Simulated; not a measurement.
# Hg3Ge2S8K2, r2SCAN: a self-consistent calculation at fixed positions

Program: an electronic-structure code (development build), plane waves with its own PAW datasets. The cell is a slab in vacuum. It was generated, and needn't be a real material.

## Input

Lengths are in Å, energies in eV and positions fractional. Keys for the starting density, mixing and convergence are left out.

```yaml
crystal:
  lattice:
    - [20.649333, 0.0, 0.0]
    - [-0.161829, 6.406298, 0.0]
    - [0.0, 0.0, 13.685174]
  atoms:
    - { symbol: Hg, position: [0.408919, 0.37691, 0.099727] }
    - { symbol: Hg, position: [0.908192, 0.898113, 0.11377] }
    - { symbol: Hg, position: [0.171024, 0.497344, 0.140958] }
    - { symbol: Ge, position: [0.019473, 0.418657, 0.047549] }
    - { symbol: Ge, position: [0.294051, 0.909518, 0.121168] }
    - { symbol: S, position: [0.938855, 0.334502, 0.135764] }
    - { symbol: S, position: [0.413976, 0.784739, 0.15246] }
    - { symbol: S, position: [0.117397, 0.304302, 0.058841] }
    - { symbol: S, position: [0.230857, 0.766682, 0.20285] }
    - { symbol: S, position: [0.548215, 0.414398, 0.128747] }
    - { symbol: S, position: [0.294043, 0.28892, 0.161669] }
    - { symbol: S, position: [0.021776, 0.765299, 0.071984] }
    - { symbol: S, position: [0.802738, 0.809791, 0.202029] }
    - { symbol: K, position: [0.524874, 0.924209, 0.034148] }
    - { symbol: K, position: [0.792823, 0.364334, 0.144614] }
kpoints:
  mp_grid: { grid: [1, 3, 1], shift: [0.5, 0.0, 0.0] }
magnetization:
  spin_polarized: false
scf:
  occupations: { method: fermi_dirac, width: 0.1374 }
  lower_state_search: "off"
hamiltonian:
  pseudopotentials: { kind: paw }
  xc: r2scan
basis:
  ecutwfc: 500
```

## Result

- Free energy: -60418.2655 eV per cell, -4027.8844 eV per atom (its zero depends on the PAW datasets)
- Energy extrapolated to zero smearing: -60418.0019 eV per cell
- Valence electrons: 154
- k-points at the start of the run: 2
- Spin: not polarised

Electrons near each atom are the smooth valence density's integral over a sphere (radii in Å: Hg 1.40, Ge 1.40, S 1.32, K 1.40). The spheres may overlap, only waves up to 11 Å⁻¹ are summed, and the values aren't ionic charges.

| Atom | Electrons |
|---|---|
| Hg 1 | 18.42 |
| Hg 2 | 18.47 |
| Hg 3 | 19.07 |
| Ge 4 | 13.23 |
| Ge 5 | 13.10 |
| S 6 | 5.32 |
| S 7 | 5.07 |
| S 8 | 5.92 |
| S 9 | 5.75 |
| S 10 | 4.96 |
| S 11 | 5.14 |
| S 12 | 5.23 |
| S 13 | 5.10 |
| K 14 | 7.81 |
| K 15 | 7.82 |

Long-wave Fourier components of the smooth valence density, as its integral over the cell times exp(-iG·r), in electrons:

| h k l | d, Å | Re | Im |
|---|---|---|---|
| 1 0 0 | 20.643 | 18.9 | -32.2 |
| 0 0 1 | 13.685 | 107 | -95.6 |
| 1 0 1 | 11.406 | -6.98 | -32.7 |
| 1 0 -1 | 11.406 | 35.2 | -11.8 |
| 2 0 0 | 10.321 | 10.3 | 28.2 |
| 2 0 1 | 8.241 | 42.0 | 25.9 |
| 2 0 -1 | 8.241 | -2.12 | 9.39 |
| 3 0 0 | 6.881 | -11.0 | 6.54 |
| 0 0 2 | 6.843 | 14.1 | -116 |
| 1 0 2 | 6.495 | -22.1 | -14.6 |
| 1 0 -2 | 6.495 | 30.7 | 12.1 |
| 0 1 0 | 6.406 | -20.6 | -0.30 |
| 1 -1 0 | 6.163 | -2.02 | 12.4 |
| 3 0 1 | 6.148 | 5.60 | 13.6 |

This state isn't known to be the ground state.
